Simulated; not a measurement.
# ZrCo3B2, PBE: a self-consistent calculation at fixed positions

Program: an electronic-structure code (development build), plane waves with its own PAW datasets. The cell is strained, with displaced atoms. It was generated, and needn't be a real material.

## Input

Lengths are in Å, energies in eV and positions fractional. Keys for the starting density, mixing and convergence are left out.

```yaml
crystal:
  lattice:
    - [2.462562, 4.304271, -0.035872]
    - [-2.513118, 4.333459, -0.057304]
    - [0.013411, -0.033662, 3.046302]
  atoms:
    - { symbol: Zr, position: [0.999479, 0.002224, 0.995028] }
    - { symbol: Co, position: [0.502496, 0.496266, 0.486356] }
    - { symbol: Co, position: [0.511868, 0.988573, 0.509346] }
    - { symbol: Co, position: [0.000802, 0.499382, 0.511519] }
    - { symbol: B, position: [0.327439, 0.338147, 0.021293] }
    - { symbol: B, position: [0.671233, 0.6682, 0.996944] }
kpoints:
  mp_grid: { grid: [4, 4, 6], shift: [0.5, 0.5, 0.0] }
magnetization:
  spin_polarized: false
scf:
  occupations: { method: fermi_dirac }
  lower_state_search: "off"
hamiltonian:
  pseudopotentials: { kind: paw }
  xc: pbe
basis:
  ecutwfc: 420
```

## Result

- Free energy: -19877.4114 eV per cell, -3312.9019 eV per atom (its zero depends on the PAW datasets)
- Energy extrapolated to zero smearing: -19877.3620 eV per cell
- Valence electrons: 69
- k-points at the start of the run: 48
- Spin: not polarised

Electrons near each atom are the smooth valence density's integral over a sphere (radii in Å: Zr 1.40, Co 1.39, B 1.15). The spheres may overlap, only waves up to 11 Å⁻¹ are summed, and the values aren't ionic charges.

| Atom | Electrons |
|---|---|
| Zr 1 | 9.91 |
| Co 2 | 17.35 |
| Co 3 | 17.36 |
| Co 4 | 17.43 |
| B 5 | 3.00 |
| B 6 | 3.02 |

Long-wave Fourier components of the smooth valence density, as its integral over the cell times exp(-iG·r), in electrons:

| h k l | d, Å | Re | Im |
|---|---|---|---|
| 0 1 0 | 4.333 | -8.45 | 0.58 |
| 1 1 0 | 4.318 | -8.46 | 0.12 |
| 1 0 0 | 4.290 | -8.21 | 1.26 |
| 0 0 1 | 3.046 | -29.3 | 0.59 |
| 1 1 -1 | 2.515 | 14.8 | 2.11 |
| 0 1 -1 | 2.513 | 15.2 | -1.58 |
| 1 2 0 | 2.504 | -4.82 | -1.32 |
| 1 -1 0 | 2.488 | -4.76 | 1.46 |
| 1 0 -1 | 2.487 | 15.0 | -2.28 |
| 1 0 1 | 2.479 | 14.6 | 0.40 |
| 2 1 0 | 2.479 | -4.92 | -0.77 |
| 0 1 1 | 2.470 | 14.5 | 0.49 |
| 1 1 1 | 2.464 | 14.9 | -2.43 |
| 0 2 0 | 2.166 | 33.4 | 1.96 |

This state isn't known to be the ground state.
